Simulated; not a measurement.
# Bi4, PBE with spin-orbit coupling: a self-consistent calculation at fixed positions

Program: an electronic-structure code (development build), plane waves with its own PAW datasets. The cell is a known structure type with other elements put in, at an estimated volume. It was generated, and needn't be a real material.

## Input

Lengths are in Å, energies in eV and positions fractional. Keys for the starting density, mixing and convergence are left out.

```yaml
crystal:
  lattice:
    - [1.792008, 3.103846, 0.0]
    - [-1.792008, 3.103846, 0.0]
    - [0.0, 0.0, 11.606268]
  atoms:
    - { symbol: Bi, position: [0.0, 0.0, 0.0] }
    - { symbol: Bi, position: [0.0, 0.0, 0.5] }
    - { symbol: Bi, position: [0.33333, 0.33334, 0.75] }
    - { symbol: Bi, position: [0.66666, 0.66667, 0.25] }
kpoints:
  mp_grid: { grid: [6, 6, 2], shift: [0.0, 0.0, 0.0] }
magnetization:
  noncollinear: true
  spin_orbit: true
scf:
  occupations: { method: cold, width: 0.0218 }
hamiltonian:
  pseudopotentials: { kind: paw_fr }
  xc: pbe
basis:
  ecutwfc: 420
```

## Result

- Free energy: -49753.2588 eV per cell, -12438.3147 eV per atom (its zero depends on the PAW datasets)
- Energy extrapolated to zero smearing: -49753.2586 eV per cell
- Valence electrons: 60
- k-points at the start of the run: 14
- Spin: spinor wavefunctions, with every site's spin moment under 0.01 μB

Electrons near each atom are the smooth valence density's integral over a sphere (radii in Å: Bi 1.40). The spheres may overlap, only waves up to 11 Å⁻¹ are summed, and the values aren't ionic charges.

| Atom | Electrons |
|---|---|
| Bi 1 | 12.77 |
| Bi 2 | 12.77 |
| Bi 3 | 12.77 |
| Bi 4 | 12.77 |

Long-wave Fourier components of the smooth valence density, as its integral over the cell times exp(-iG·r), in electrons:

| h k l | d, Å | Re | Im |
|---|---|---|---|
| 0 1 0 | 3.104 | 8.17 | 0.00 |
| 1 0 0 | 3.104 | 8.17 | 0.00 |
| 1 1 0 | 3.104 | 8.17 | 0.00 |
| 0 1 1 | 2.998 | 13.6 | 0.00 |
| 0 1 -1 | 2.998 | -13.6 | 0.00 |
| 1 0 1 | 2.998 | 13.6 | 0.00 |
| 1 0 -1 | 2.998 | -13.6 | 0.00 |
| 1 1 1 | 2.998 | -13.6 | 0.00 |
| 1 1 -1 | 2.998 | 13.6 | 0.00 |
| 0 0 4 | 2.902 | 30.3 | 0.00 |
| 0 1 2 | 2.737 | 21.3 | 0.00 |
| 0 1 -2 | 2.737 | 21.3 | 0.00 |
| 1 0 2 | 2.737 | 21.3 | 0.00 |
| 1 0 -2 | 2.737 | 21.3 | 0.00 |

This state isn't known to be the ground state.
